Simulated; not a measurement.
# Nb3Ge6, r2SCAN: a self-consistent calculation at fixed positions

Program: an electronic-structure code (development build), plane waves with its own PAW datasets. The cell is a slab in vacuum. It was generated, and needn't be a real material.

## Input

Lengths are in Å, energies in eV and positions fractional. Keys for the starting density, mixing and convergence are left out.

```yaml
crystal:
  lattice:
    - [4.998925, 0.0, 0.0]
    - [2.700828, 8.158429, 0.0]
    - [0.0, 0.0, 20.23899734]
  atoms:
    - { symbol: Nb, position: [0.766958, 0.74738, 0.55087095] }
    - { symbol: Nb, position: [0.678011, 0.33701, 0.50577802] }
    - { symbol: Nb, position: [0.209116, 0.962704, 0.49360876] }
    - { symbol: Ge, position: [0.31692, 0.633516, 0.49975341] }
    - { symbol: Ge, position: [0.155112, 0.463205, 0.58001872] }
    - { symbol: Ge, position: [0.70363, 0.907816, 0.43737274] }
    - { symbol: Ge, position: [0.901097, 0.53548, 0.41998128] }
    - { symbol: Ge, position: [0.260807, 0.273524, 0.45183768] }
    - { symbol: Ge, position: [0.556038, 0.084504, 0.53404901] }
kpoints:
  mp_grid: { grid: [4, 3, 1], shift: [0.0, 0.5, 0.0] }
magnetization:
  spin_polarized: false
scf:
  occupations: { method: fermi_dirac, width: 0.0119 }
  lower_state_search: "off"
hamiltonian:
  pseudopotentials: { kind: paw }
  xc: r2scan
efield:
  axis: 3
  dipole_correction: true
  amplitude: -0.003
basis:
  ecutwfc: 500
```

## Result

- Free energy: -39500.6909 eV per cell, -4388.9657 eV per atom (its zero depends on the PAW datasets)
- Energy extrapolated to zero smearing: -39500.6887 eV per cell
- Valence electrons: 123
- k-points at the start of the run: 7
- Spin: not polarised

Electrons near each atom are the smooth valence density's integral over a sphere (radii in Å: Nb 1.40, Ge 1.40). The spheres may overlap, only waves up to 11 Å⁻¹ are summed, and the values aren't ionic charges.

| Atom | Electrons |
|---|---|
| Nb 1 | 11.15 |
| Nb 2 | 11.25 |
| Nb 3 | 11.23 |
| Ge 4 | 13.07 |
| Ge 5 | 12.82 |
| Ge 6 | 12.99 |
| Ge 7 | 12.66 |
| Ge 8 | 13.07 |
| Ge 9 | 13.35 |

Long-wave Fourier components of the smooth valence density, as the integral over the cell of the density times exp(-iG·r), in electrons:

| h k l | d, Å | Re | Im |
|---|---|---|---|
| 0 0 1 | 20.239 | -115 | -2.59 |
| 0 0 2 | 10.120 | 94.5 | 4.50 |
| 0 1 0 | 8.158 | -8.80 | 1.60 |
| 0 1 1 | 7.567 | 6.70 | -3.14 |
| 0 1 -1 | 7.567 | 6.55 | 0.75 |
| 0 0 3 | 6.746 | -66.2 | -5.24 |
| 0 1 2 | 6.351 | -0.70 | 3.45 |
| 0 1 -2 | 6.351 | -1.22 | -3.11 |
| 0 1 3 | 5.199 | -7.19 | -2.51 |
| 0 1 -3 | 5.199 | -4.79 | 4.66 |
| 0 0 4 | 5.060 | 36.9 | 4.65 |
| 1 1 0 | 4.812 | -31.8 | 17.8 |
| 1 0 0 | 4.746 | -4.81 | -1.17 |
| 1 1 1 | 4.681 | 22.5 | -12.8 |

This state isn't known to be the ground state.
